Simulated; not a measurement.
# W16C16, a composed functional: a self-consistent calculation at fixed positions

Program: an electronic-structure code (development build), plane waves with its own PAW datasets. The cell is strained, with displaced atoms. It was generated, and needn't be a real material.

## Input

Lengths are in Å, energies in eV and positions fractional. Keys for the starting density, mixing and convergence are left out.

```yaml
crystal:
  lattice:
    - [-0.066991, 5.017224, 0.010304]
    - [-2.830259, 0.05032, 5.718262]
    - [8.82483, -0.104389, 5.888951]
  atoms:
    - { symbol: W, position: [0.016562, 0.008187, 0.996923] }
    - { symbol: W, position: [0.501662, 0.496064, 0.996496] }
    - { symbol: W, position: [0.975795, 0.747352, 0.246464] }
    - { symbol: W, position: [0.497071, 0.253231, 0.25025] }
    - { symbol: W, position: [0.985081, 0.500068, 0.501608] }
    - { symbol: W, position: [0.989765, 0.88088, 0.620348] }
    - { symbol: W, position: [0.499272, 2.6e-05, 0.504194] }
    - { symbol: W, position: [0.518508, 0.368069, 0.619801] }
    - { symbol: W, position: [0.99763, 0.235185, 0.75372] }
    - { symbol: W, position: [0.989745, 0.631257, 0.874081] }
    - { symbol: W, position: [0.51869, 0.75106, 0.748503] }
    - { symbol: W, position: [0.53975, 0.135507, 0.877433] }
    - { symbol: W, position: [0.993722, 0.380789, 0.127278] }
    - { symbol: W, position: [0.52283, 0.883317, 0.117513] }
    - { symbol: W, position: [0.000762, 0.119151, 0.371423] }
    - { symbol: W, position: [0.492168, 0.640093, 0.368286] }
    - { symbol: C, position: [0.16506, 0.052663, 0.189304] }
    - { symbol: C, position: [0.65759, 0.5545, 0.193104] }
    - { symbol: C, position: [0.185258, 0.806718, 0.433784] }
    - { symbol: C, position: [0.681408, 0.307031, 0.427085] }
    - { symbol: C, position: [0.150946, 0.586721, 0.681023] }
    - { symbol: C, position: [0.154536, 0.91458, 0.824519] }
    - { symbol: C, position: [0.645844, 0.070181, 0.69258] }
    - { symbol: C, position: [0.67993, 0.416643, 0.818609] }
    - { symbol: C, position: [0.147328, 0.294719, 0.9398] }
    - { symbol: C, position: [0.173759, 0.700459, 0.058833] }
    - { symbol: C, position: [0.663358, 0.808185, 0.938613] }
    - { symbol: C, position: [0.694088, 0.192513, 0.058366] }
    - { symbol: C, position: [0.16351, 0.420741, 0.325349] }
    - { symbol: C, position: [0.657267, 0.937838, 0.316168] }
    - { symbol: C, position: [0.178441, 0.192254, 0.562459] }
    - { symbol: C, position: [0.642083, 0.696777, 0.565797] }
kpoints:
  mp_grid: { grid: [4, 3, 2], shift: [0.0, 0.0, 0.0] }
magnetization:
  spin_polarized: false
scf:
  occupations: { method: methfessel_paxton, width: 0.0485 }
  lower_state_search: "off"
hamiltonian:
  pseudopotentials: { kind: paw }
  xc: { exchange: r2scan, correlation: pbesol }
basis:
  ecutwfc: 500
```

## Result

- Free energy: -170597.8060 eV per cell, -5331.1814 eV per atom (its zero depends on the PAW datasets)
- Energy extrapolated to zero smearing: -170597.8058 eV per cell
- Valence electrons: 288
- k-points at the start of the run: 14
- Spin: not polarised

Electrons near each atom are the smooth valence density's integral over a sphere (radii in Å: W 1.40, C 1.06). The spheres may overlap, only waves up to 11 Å⁻¹ are summed, and the values aren't ionic charges.

| Atom | Electrons |
|---|---|
| W 1 | 13.21 |
| W 2 | 12.84 |
| W 3 | 12.88 |
| W 4 | 12.93 |
| W 5 | 12.84 |
| W 6 | 12.90 |
| W 7 | 13.03 |
| W 8 | 12.88 |
| W 9 | 12.89 |
| W 10 | 12.99 |
| W 11 | 12.88 |
| W 12 | 13.13 |
| W 13 | 12.87 |
| W 14 | 12.90 |
| W 15 | 12.98 |
| W 16 | 12.98 |
| C 17 | 4.05 |
| C 18 | 4.18 |
| C 19 | 4.12 |
| C 20 | 4.11 |
| C 21 | 4.00 |
| C 22 | 4.11 |
| C 23 | 4.24 |
| C 24 | 4.24 |
| C 25 | 4.12 |
| C 26 | 4.05 |
| C 27 | 4.16 |
| C 28 | 4.21 |
| C 29 | 4.08 |
| C 30 | 4.16 |
| C 31 | 4.09 |
| C 32 | 4.17 |

Long-wave Fourier components of the smooth valence density, as its integral over the cell times exp(-iG·r), in electrons:

| h k l | d, Å | Re | Im |
|---|---|---|---|
| 0 0 1 | 10.519 | 1.00 | -0.16 |
| 0 1 0 | 6.327 | 3.34 | -0.74 |
| 0 1 1 | 5.759 | -0.01 | 0.43 |
| 0 0 2 | 5.260 | 1.58 | 1.61 |
| 0 1 -1 | 5.137 | -0.38 | -2.65 |
| 1 0 0 | 5.016 | 0.45 | 9.57 |
| 1 0 -1 | 4.567 | 4.21 | 1.64 |
| 1 0 1 | 4.489 | -1.41 | 2.20 |
| 0 1 2 | 4.328 | 1.40 | -0.76 |
| 1 1 0 | 3.966 | 1.00 | -1.22 |
| 1 -1 0 | 3.896 | -0.35 | -0.57 |
| 0 1 -2 | 3.811 | 0.03 | -0.47 |
| 1 1 1 | 3.791 | 0.89 | 3.50 |
| 1 -1 -1 | 3.774 | 0.07 | 2.01 |

This state isn't known to be the ground state.
